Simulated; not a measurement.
# Ti2N10Ca2, PBEsol: a self-consistent calculation at fixed positions

Program: an electronic-structure code (development build), plane waves with its own PAW datasets. The cell is a known structure type with other elements put in, at an estimated volume. It was generated, and needn't be a real material.

## Input

Lengths are in Å, energies in eV and positions fractional. Keys for the starting density, mixing and convergence are left out.

```yaml
crystal:
  lattice:
    - [2.7932, 3.180791, 3.349997]
    - [2.7932, -3.180791, 3.349997]
    - [3.147069, 0.0, -6.699994]
  atoms:
    - { symbol: Ti, position: [0.0, 0.0, 0.0] }
    - { symbol: Ti, position: [0.0, 0.0, 0.5] }
    - { symbol: "N", position: [0.9096, 0.0904, 0.75] }
    - { symbol: "N", position: [0.0904, 0.9096, 0.25] }
    - { symbol: "N", position: [0.7118, 0.3104, 0.4691] }
    - { symbol: "N", position: [0.6896, 0.2882, 0.0309] }
    - { symbol: "N", position: [0.2882, 0.6896, 0.5309] }
    - { symbol: "N", position: [0.3104, 0.7118, 0.9691] }
    - { symbol: "N", position: [0.7505, 0.7917, 0.3818] }
    - { symbol: "N", position: [0.2083, 0.2495, 0.1182] }
    - { symbol: "N", position: [0.2495, 0.2083, 0.6182] }
    - { symbol: "N", position: [0.7917, 0.7505, 0.8818] }
    - { symbol: Ca, position: [0.5418, 0.4582, 0.75] }
    - { symbol: Ca, position: [0.4582, 0.5418, 0.25] }
kpoints:
  mp_grid: { grid: [4, 4, 3], shift: [0.0, 0.0, 0.0] }
magnetization:
  spin_polarized: false
scf:
  occupations: { method: tetrahedron }
  lower_state_search: "off"
hamiltonian:
  pseudopotentials: { kind: paw }
  xc: pbesol
basis:
  ecutwfc: 420
```

## Result

- Free energy: -12297.6164 eV per cell, -878.4012 eV per atom (its zero depends on the PAW datasets)
- Valence electrons: 94
- k-points at the start of the run: 17
- Spin: not polarised

Electrons near each atom are the smooth valence density's integral over a sphere (radii in Å: Ti 1.40, N 1.02, Ca 1.40). The spheres may overlap, only waves up to 11 Å⁻¹ are summed, and the values aren't ionic charges.

| Atom | Electrons |
|---|---|
| Ti 1 | 12.96 |
| Ti 2 | 12.96 |
| N 3 | 4.58 |
| N 4 | 4.58 |
| N 5 | 4.48 |
| N 6 | 4.48 |
| N 7 | 4.48 |
| N 8 | 4.48 |
| N 9 | 4.50 |
| N 10 | 4.50 |
| N 11 | 4.50 |
| N 12 | 4.50 |
| Ca 13 | 9.14 |
| Ca 14 | 9.14 |

Long-wave Fourier components of the smooth valence density, as its integral over the cell times exp(-iG·r), in electrons:

| h k l | d, Å | Re | Im |
|---|---|---|---|
| 0 1 0 | 4.956 | 8.55 | 0.00 |
| 1 0 0 | 4.956 | 8.55 | 0.00 |
| 0 1 -1 | 4.613 | -5.59 | 0.00 |
| 1 0 -1 | 4.613 | 5.59 | 0.00 |
| 1 1 0 | 3.952 | 39.5 | 0.00 |
| 0 1 1 | 3.560 | 4.04 | 0.00 |
| 1 0 1 | 3.560 | -4.04 | 0.00 |
| 0 0 2 | 3.354 | 10.7 | 0.00 |
| 1 1 -2 | 3.350 | 11.1 | 0.00 |
| 0 1 -2 | 3.199 | 30.9 | 0.00 |
| 1 0 -2 | 3.199 | 30.9 | 0.00 |
| 1 -1 0 | 3.181 | 30.6 | 0.00 |
| 1 -1 1 | 2.874 | 0.57 | 0.00 |
| 1 -1 -1 | 2.874 | -0.57 | 0.00 |

This state isn't known to be the ground state.
